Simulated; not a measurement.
# S8Nd4Cu4, r2SCAN: a self-consistent calculation at fixed positions

Program: an electronic-structure code (development build), plane waves with its own PAW datasets. The cell is a slab in vacuum. It was generated, and needn't be a real material.

## Input

Lengths are in Å, energies in eV and positions fractional. Keys for the starting density, mixing and convergence are left out.

```yaml
crystal:
  lattice:
    - [4.334861, 0.0, 0.0]
    - [0.109485, -9.647922, 0.0]
    - [0.0, 0.0, 18.623191]
  atoms:
    - { symbol: S, position: [0.735976, 0.927503, 0.034127] }
    - { symbol: S, position: [0.816039, 0.028945, 0.265625] }
    - { symbol: S, position: [0.197336, 0.093184, 0.017765] }
    - { symbol: S, position: [0.247431, 0.185339, 0.237873] }
    - { symbol: Nd, position: [0.735688, 0.269068, 0.10962] }
    - { symbol: Nd, position: [0.84963, 0.371798, 0.360443] }
    - { symbol: Nd, position: [0.218848, 0.849692, 0.157307] }
    - { symbol: Nd, position: [0.267892, 0.968371, 0.408825] }
    - { symbol: S, position: [0.788561, 0.585761, 0.193708] }
    - { symbol: S, position: [0.8514, 0.717176, 0.43038] }
    - { symbol: S, position: [0.255481, 0.569071, 0.067082] }
    - { symbol: S, position: [0.248594, 0.64113, 0.312457] }
    - { symbol: Cu, position: [0.767256, 0.658995, 0.062668] }
    - { symbol: Cu, position: [0.801939, 0.803207, 0.28948] }
    - { symbol: Cu, position: [0.226973, 0.464432, 0.23665] }
    - { symbol: Cu, position: [0.328232, 0.542873, 0.459537] }
kpoints:
  mp_grid: { grid: [4, 2, 1], shift: [0.5, 0.0, 0.0] }
magnetization:
  spin_polarized: false
scf:
  occupations: { method: fermi_dirac }
  lower_state_search: standard
hamiltonian:
  pseudopotentials: { kind: paw }
  xc: r2scan
basis:
  ecutwfc: 500
```

## Result

- Free energy: -63146.0447 eV per cell, -3946.6278 eV per atom (its zero depends on the PAW datasets)
- Energy extrapolated to zero smearing: -63145.1783 eV per cell
- Valence electrons: 180
- k-points at the start of the run: 4
- Spin: not polarised

Electrons near each atom are the smooth valence density's integral over a sphere (radii in Å: S 1.32, Nd 1.40, Cu 1.40). The spheres may overlap, only waves up to 11 Å⁻¹ are summed, and the values aren't ionic charges.

| Atom | Electrons |
|---|---|
| S 1 | 5.04 |
| S 2 | 5.28 |
| S 3 | 5.05 |
| S 4 | 5.18 |
| Nd 5 | 11.32 |
| Nd 6 | 11.36 |
| Nd 7 | 11.34 |
| Nd 8 | 11.37 |
| S 9 | 5.22 |
| S 10 | 5.13 |
| S 11 | 5.24 |
| S 12 | 5.26 |
| Cu 13 | 18.42 |
| Cu 14 | 18.46 |
| Cu 15 | 18.52 |
| Cu 16 | 18.04 |

Long-wave Fourier components of the smooth valence density, as its integral over the cell times exp(-iG·r), in electrons:

| h k l | d, Å | Re | Im |
|---|---|---|---|
| 0 0 1 | 18.623 | 5.36 | -116 |
| 0 1 0 | 9.648 | -27.4 | 33.1 |
| 0 0 2 | 9.312 | -6.34 | -1.13 |
| 0 1 1 | 8.567 | 27.3 | 16.4 |
| 0 1 -1 | 8.567 | -10.4 | -15.9 |
| 0 1 2 | 6.700 | -4.08 | 8.02 |
| 0 1 -2 | 6.700 | -3.04 | 2.36 |
| 0 0 3 | 6.208 | 6.10 | -26.9 |
| 0 1 3 | 5.221 | 22.3 | 11.0 |
| 0 1 -3 | 5.221 | 5.86 | -0.56 |
| 0 2 0 | 4.824 | 10.9 | 0.47 |
| 0 2 1 | 4.670 | -7.02 | -14.1 |
| 0 2 -1 | 4.670 | -35.0 | -10.6 |
| 0 0 4 | 4.656 | 16.9 | -9.20 |

This state isn't known to be the ground state.
